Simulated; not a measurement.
# CsCd4As3, PBE: a self-consistent calculation at fixed positions

Program: an electronic-structure code (development build), plane waves with its own PAW datasets. The cell is strained, with displaced atoms. It was generated, and needn't be a real material.

## Input

Lengths are in Å, energies in eV and positions fractional. Keys for the starting density, mixing and convergence are left out.

```yaml
crystal:
  lattice:
    - [4.452076, -0.004312, 0.052279]
    - [-0.004312, 4.533777, 0.003212]
    - [0.125346, 0.007702, 10.841083]
  atoms:
    - { symbol: Cs, position: [0.011869, 0.009822, 0.499344] }
    - { symbol: Cd, position: [0.991384, 0.523124, 0.163727] }
    - { symbol: Cd, position: [0.494542, 0.991751, 0.158425] }
    - { symbol: Cd, position: [0.991435, 0.472107, 0.839207] }
    - { symbol: Cd, position: [0.476036, 0.96859, 0.830569] }
    - { symbol: As, position: [0.515243, 0.491249, 0.303305] }
    - { symbol: As, position: [0.480818, 0.508489, 0.708897] }
    - { symbol: As, position: [0.998804, 0.997407, 0.99757] }
kpoints:
  mp_grid: { grid: [4, 4, 2], shift: [0.5, 0.5, 0.5] }
magnetization:
  spin_polarized: false
scf:
  occupations: { method: fermi_dirac }
  lower_state_search: "off"
hamiltonian:
  pseudopotentials: { kind: paw }
  xc: pbe
basis:
  ecutwfc: 420
```

## Result

- Free energy: -53258.8462 eV per cell, -6657.3558 eV per atom (its zero depends on the PAW datasets)
- Energy extrapolated to zero smearing: -53258.8458 eV per cell
- Valence electrons: 134
- k-points at the start of the run: 16
- Spin: not polarised

Electrons near each atom are the smooth valence density's integral over a sphere (radii in Å: Cs 1.40, Cd 1.40, As 1.40). The spheres may overlap, only waves up to 11 Å⁻¹ are summed, and the values aren't ionic charges.

| Atom | Electrons |
|---|---|
| Cs 1 | 6.69 |
| Cd 2 | 18.76 |
| Cd 3 | 18.73 |
| Cd 4 | 18.79 |
| Cd 5 | 18.80 |
| As 6 | 14.02 |
| As 7 | 14.14 |
| As 8 | 14.08 |

Long-wave Fourier components of the smooth valence density, as its integral over the cell times exp(-iG·r), in electrons:

| h k l | d, Å | Re | Im |
|---|---|---|---|
| 0 0 1 | 10.839 | 37.9 | 0.99 |
| 0 0 2 | 5.419 | -34.5 | 1.28 |
| 0 1 0 | 4.534 | -7.15 | 3.45 |
| 1 0 0 | 4.451 | -6.98 | -1.86 |
| 0 1 1 | 4.185 | 15.0 | 2.64 |
| 0 1 -1 | 4.180 | 12.9 | 1.82 |
| 1 0 1 | 4.152 | 18.6 | -0.76 |
| 1 0 -1 | 4.084 | 10.4 | 0.52 |
| 0 0 3 | 3.613 | -35.0 | -3.79 |
| 0 1 2 | 3.480 | 35.7 | -4.19 |
| 1 0 2 | 3.480 | 33.6 | 1.09 |
| 0 1 -2 | 3.475 | 29.5 | 0.57 |
| 1 0 -2 | 3.401 | 32.8 | 0.47 |
| 1 -1 0 | 3.179 | -20.9 | -0.07 |

This state isn't known to be the ground state.
